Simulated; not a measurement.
# As2Al2N9Cs2, r2SCAN: a self-consistent calculation at fixed positions

Program: an electronic-structure code (development build), plane waves with its own PAW datasets. The cell is a known structure type with other elements put in, at an estimated volume, with no exact symmetry. It was generated, and needn't be a real material.

## Input

Lengths are in Å, energies in eV and positions fractional. Keys for the starting density, mixing and convergence are left out.

```yaml
crystal:
  lattice:
    - [7.24560657, 0.00505845, 0.07038122]
    - [-0.73840903, 8.2001964, -0.01587814]
    - [-1.53576097, -1.65146035, 4.59791443]
  atoms:
    - { symbol: As, position: [0.849149, 0.271502, 0.118476] }
    - { symbol: As, position: [0.153201, 0.710289, 0.874216] }
    - { symbol: Al, position: [0.717104, 0.461119, 0.674815] }
    - { symbol: Al, position: [0.286792, 0.534439, 0.348085] }
    - { symbol: "N", position: [0.789338, 0.282925, 0.44511] }
    - { symbol: "N", position: [0.202535, 0.728219, 0.579163] }
    - { symbol: "N", position: [0.771245, 0.103239, 0.876837] }
    - { symbol: "N", position: [0.229644, 0.889003, 0.121263] }
    - { symbol: "N", position: [0.759493, 0.431056, 0.042497] }
    - { symbol: "N", position: [0.234732, 0.559587, 0.947044] }
    - { symbol: "N", position: [0.915141, 0.673775, 0.787075] }
    - { symbol: "N", position: [0.094495, 0.32235, 0.193939] }
    - { symbol: "N", position: [0.49893, 0.497658, 0.510701] }
    - { symbol: Cs, position: [0.681517, 0.86511, 0.270395] }
    - { symbol: Cs, position: [0.29609, 0.147398, 0.703226] }
kpoints:
  mp_grid: { grid: [3, 3, 4], shift: [0.0, 0.0, 0.5] }
magnetization:
  spin_polarized: false
scf:
  occupations: { method: fermi_dirac }
  lower_state_search: "off"
hamiltonian:
  pseudopotentials: { kind: paw }
  xc: r2scan
basis:
  ecutwfc: 500
```

## Result

- Free energy: -25626.6119 eV per cell, -1708.4408 eV per atom (its zero depends on the PAW datasets)
- Energy extrapolated to zero smearing: -25626.3404 eV per cell
- Valence electrons: 99
- k-points at the start of the run: 18
- Spin: not polarised

Electrons near each atom are the smooth valence density's integral over a sphere (radii in Å: As 1.40, Al 1.40, N 1.02, Cs 1.40). The spheres may overlap, only waves up to 11 Å⁻¹ are summed, and the values aren't ionic charges.

| Atom | Electrons |
|---|---|
| As 1 | 17.43 |
| As 2 | 18.08 |
| Al 3 | 3.85 |
| Al 4 | 3.60 |
| N 5 | 4.81 |
| N 6 | 4.91 |
| N 7 | 5.23 |
| N 8 | 4.99 |
| N 9 | 5.05 |
| N 10 | 5.24 |
| N 11 | 4.97 |
| N 12 | 4.91 |
| N 13 | 5.01 |
| Cs 14 | 6.69 |
| Cs 15 | 6.69 |

Long-wave Fourier components of the smooth valence density, as its integral over the cell times exp(-iG·r), in electrons:

| h k l | d, Å | Re | Im |
|---|---|---|---|
| 0 1 0 | 7.718 | -12.4 | -0.89 |
| 1 0 0 | 6.803 | 17.4 | -0.64 |
| 1 -1 0 | 5.671 | -29.6 | 1.78 |
| 0 1 -1 | 4.723 | 14.4 | 1.99 |
| 1 1 0 | 4.678 | 21.5 | 0.99 |
| 0 0 1 | 4.611 | 18.5 | 1.75 |
| 1 0 -1 | 4.596 | 0.17 | -0.49 |
| 1 1 -1 | 4.366 | 25.9 | -0.20 |
| 0 2 0 | 3.859 | -21.5 | -1.24 |
| 1 -2 0 | 3.673 | -8.65 | 2.51 |
| 1 -1 -1 | 3.632 | -33.7 | 3.07 |
| 0 2 -1 | 3.623 | -34.0 | -0.90 |
| 1 -1 1 | 3.526 | -3.00 | 1.74 |
| 0 1 1 | 3.475 | -17.0 | -2.04 |

This state isn't known to be the ground state.
